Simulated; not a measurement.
# Fe2Se2, r2SCAN: a self-consistent calculation at fixed positions

Program: an electronic-structure code (development build), plane waves with its own PAW datasets. The cell is strained, with displaced atoms. It was generated, and needn't be a real material.

## Input

Lengths are in Å, energies in eV and positions fractional. Keys for the starting density, mixing and convergence are left out.

```yaml
crystal:
  lattice:
    - [1.858604, 3.216401, -0.003791]
    - [-1.864054, 3.219547, 0.001524]
    - [-0.008706, -0.002144, 6.075822]
  atoms:
    - { symbol: Fe, position: [0.005856, 0.987807, 0.986051] }
    - { symbol: Fe, position: [0.950088, 0.061827, 0.52374] }
    - { symbol: Se, position: [0.349858, 0.317384, 0.261663] }
    - { symbol: Se, position: [0.672659, 0.656932, 0.736646] }
kpoints:
  mp_grid: { grid: [6, 6, 3], shift: [0.0, 0.5, 0.5] }
magnetization:
  spin_polarized: false
scf:
  occupations: { method: fermi_dirac, width: 0.0226 }
  lower_state_search: "off"
hamiltonian:
  pseudopotentials: { kind: paw }
  xc: r2scan
basis:
  ecutwfc: 500
```

## Result

- Free energy: -19925.9985 eV per cell, -4981.4996 eV per atom (its zero depends on the PAW datasets)
- Energy extrapolated to zero smearing: -19925.9948 eV per cell
- Valence electrons: 64
- k-points at the start of the run: 54
- Spin: not polarised

Electrons near each atom are the smooth valence density's integral over a sphere (radii in Å: Fe 1.40, Se 1.40). The spheres may overlap, only waves up to 11 Å⁻¹ are summed, and the values aren't ionic charges.

| Atom | Electrons |
|---|---|
| Fe 1 | 15.25 |
| Fe 2 | 15.54 |
| Se 3 | 15.06 |
| Se 4 | 15.20 |

Long-wave Fourier components of the smooth valence density, as the integral over the cell of the density times exp(-iG·r), in electrons:

| h k l | d, Å | Re | Im |
|---|---|---|---|
| 0 0 1 | 6.076 | -2.16 | 3.41 |
| 0 1 0 | 3.225 | 11.9 | -4.51 |
| 1 0 0 | 3.220 | 11.1 | 4.11 |
| 1 1 0 | 3.218 | 12.6 | -0.53 |
| 0 0 2 | 3.038 | 0.68 | -1.63 |
| 0 1 1 | 2.851 | -16.0 | 6.08 |
| 1 0 -1 | 2.849 | 19.7 | -7.84 |
| 0 1 -1 | 2.846 | 19.3 | 3.98 |
| 1 1 -1 | 2.845 | -17.4 | -1.46 |
| 1 1 1 | 2.843 | 19.2 | 4.22 |
| 1 0 1 | 2.842 | -16.7 | -0.15 |
| 0 1 2 | 2.214 | 26.5 | -2.62 |
| 1 0 -2 | 2.213 | 23.1 | 2.88 |
| 1 1 -2 | 2.210 | 28.7 | 0.80 |

This state isn't known to be the ground state. Spin polarisation was switched off, and a magnetic state may lie much lower.
